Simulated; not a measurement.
# K4RhP2, r2SCAN: a self-consistent calculation at fixed positions

Program: an electronic-structure code (development build), plane waves with its own PAW datasets. The cell is a known structure type with other elements put in, then strained and with its atoms displaced. It was generated, and needn't be a real material.

## Input

Lengths are in Å, energies in eV and positions fractional. Keys for the starting density, mixing and convergence are left out.

```yaml
crystal:
  lattice:
    - [2.802323, 4.822044, 0.00381]
    - [-2.765677, 4.800887, 0.011988]
    - [-0.025182, -3.193177, 8.893011]
  atoms:
    - { symbol: K, position: [0.405606, 0.404672, 0.161699] }
    - { symbol: K, position: [0.595192, 0.628715, 0.830396] }
    - { symbol: Rh, position: [0.965802, 0.016393, 0.009991] }
    - { symbol: P, position: [0.071325, 0.057201, 0.260572] }
    - { symbol: P, position: [0.919674, 0.905815, 0.730281] }
    - { symbol: K, position: [0.231615, 0.224887, 0.628723] }
    - { symbol: K, position: [0.769048, 0.832614, 0.353588] }
kpoints:
  mp_grid: { grid: [4, 4, 2], shift: [0.0, 0.5, 0.5] }
magnetization:
  spin_polarized: false
scf:
  occupations: { method: fermi_dirac }
  lower_state_search: "off"
hamiltonian:
  pseudopotentials: { kind: paw }
  xc: r2scan
basis:
  ecutwfc: 500
```

## Result

- Free energy: -14105.0368 eV per cell, -2015.0053 eV per atom (its zero depends on the PAW datasets)
- Energy extrapolated to zero smearing: -14104.9475 eV per cell
- Valence electrons: 63
- k-points at the start of the run: 16
- Spin: not polarised

Electrons near each atom are the smooth valence density's integral over a sphere (radii in Å: K 1.40, Rh 1.40, P 1.39). The spheres may overlap, only waves up to 11 Å⁻¹ are summed, and the values aren't ionic charges.

| Atom | Electrons |
|---|---|
| K 1 | 7.86 |
| K 2 | 7.84 |
| Rh 3 | 16.11 |
| P 4 | 4.50 |
| P 5 | 4.29 |
| K 6 | 7.84 |
| K 7 | 7.85 |

Long-wave Fourier components of the smooth valence density, as its integral over the cell times exp(-iG·r), in electrons:

| h k l | d, Å | Re | Im |
|---|---|---|---|
| 0 0 1 | 8.898 | 13.0 | -1.38 |
| 1 0 0 | 4.757 | 10.4 | 3.21 |
| 1 1 -1 | 4.732 | 13.0 | 3.52 |
| 0 1 0 | 4.731 | 14.4 | -0.40 |
| 1 0 -1 | 4.548 | 5.57 | 4.42 |
| 1 1 0 | 4.531 | 9.35 | 3.88 |
| 0 1 -1 | 4.514 | 6.43 | 2.22 |
| 0 0 2 | 4.449 | -1.36 | -2.71 |
| 1 0 1 | 3.914 | 6.72 | 1.97 |
| 0 1 1 | 3.906 | 4.03 | -2.47 |
| 1 1 -2 | 3.897 | 3.18 | 2.45 |
| 1 0 -2 | 3.586 | 28.1 | 2.45 |
| 1 1 1 | 3.580 | 29.6 | -2.43 |
| 0 1 -2 | 3.563 | 27.8 | -4.55 |

This state isn't known to be the ground state.
